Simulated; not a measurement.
# Sb2Ag6S6, r2SCAN: a self-consistent calculation at fixed positions

Program: an electronic-structure code (development build), plane waves with its own PAW datasets. The cell matches entry 1011162 of the Crystallography Open Database, at 0.989 times its volume per atom.

## Input

Lengths are in Å, energies in eV and positions fractional. Keys for the starting density, mixing and convergence are left out.

```yaml
crystal:
  lattice:
    - [5.49905308, 3.1748763, 2.89231264]
    - [-5.49905308, 3.1748763, 2.89231264]
    - [0.0, -6.34976257, 2.89231264]
  atoms:
    - { symbol: Sb, position: [0.0, 0.0, 0.0] }
    - { symbol: Sb, position: [0.5, 0.5, 0.5] }
    - { symbol: Ag, position: [0.46, 0.265, 0.905] }
    - { symbol: Ag, position: [0.905, 0.46, 0.265] }
    - { symbol: Ag, position: [0.265, 0.905, 0.46] }
    - { symbol: Ag, position: [0.405, 0.765, 0.96] }
    - { symbol: Ag, position: [0.765, 0.96, 0.405] }
    - { symbol: Ag, position: [0.96, 0.405, 0.765] }
    - { symbol: S, position: [0.575, 0.24, 0.25] }
    - { symbol: S, position: [0.25, 0.575, 0.24] }
    - { symbol: S, position: [0.24, 0.25, 0.575] }
    - { symbol: S, position: [0.75, 0.74, 0.075] }
    - { symbol: S, position: [0.74, 0.075, 0.75] }
    - { symbol: S, position: [0.075, 0.75, 0.74] }
kpoints:
  mp_grid: { grid: [3, 3, 3], shift: [0.0, 0.0, 0.0] }
magnetization:
  spin_polarized: false
scf:
  occupations: { method: gaussian, width: 0.0623 }
  lower_state_search: "off"
hamiltonian:
  pseudopotentials: { kind: paw }
  xc: r2scan
basis:
  ecutwfc: 500
```

## Result

- Free energy: -64059.5254 eV per cell, -4575.6804 eV per atom (its zero depends on the PAW datasets)
- Energy extrapolated to zero smearing: -64059.5254 eV per cell
- Valence electrons: 180
- k-points at the start of the run: 6
- Spin: not polarised

Electrons near each atom are the smooth valence density's integral over a sphere (radii in Å: Sb 1.40, Ag 1.40, S 1.32). The spheres may overlap, only waves up to 11 Å⁻¹ are summed, and the values aren't ionic charges.

| Atom | Electrons |
|---|---|
| Sb 1 | 13.08 |
| Sb 2 | 13.08 |
| Ag 3 | 18.08 |
| Ag 4 | 18.08 |
| Ag 5 | 18.08 |
| Ag 6 | 18.08 |
| Ag 7 | 18.08 |
| Ag 8 | 18.08 |
| S 9 | 5.44 |
| S 10 | 5.44 |
| S 11 | 5.44 |
| S 12 | 5.44 |
| S 13 | 5.44 |
| S 14 | 5.44 |

Long-wave Fourier components of the smooth valence density, as its integral over the cell times exp(-iG·r), in electrons:

| h k l | d, Å | Re | Im |
|---|---|---|---|
| 0 1 -1 | 5.499 | -16.1 | 0.00 |
| 1 0 -1 | 5.499 | -16.1 | 0.00 |
| 1 -1 0 | 5.499 | -16.1 | 0.00 |
| 0 1 1 | 3.948 | 10.0 | -5.95 |
| 1 0 1 | 3.948 | 10.0 | -5.95 |
| 1 1 0 | 3.948 | 10.0 | -5.95 |
| 0 1 -2 | 3.325 | 36.9 | 12.6 |
| 0 2 -1 | 3.325 | -36.9 | 12.6 |
| 1 0 -2 | 3.325 | -36.9 | -12.6 |
| 1 -2 0 | 3.325 | 36.9 | 12.6 |
| 2 0 -1 | 3.325 | 36.9 | -12.6 |
| 2 -1 0 | 3.325 | -36.9 | 12.6 |
| 0 0 2 | 3.207 | 17.2 | 36.9 |
| 0 2 0 | 3.207 | 17.2 | 36.9 |

This state isn't known to be the ground state.
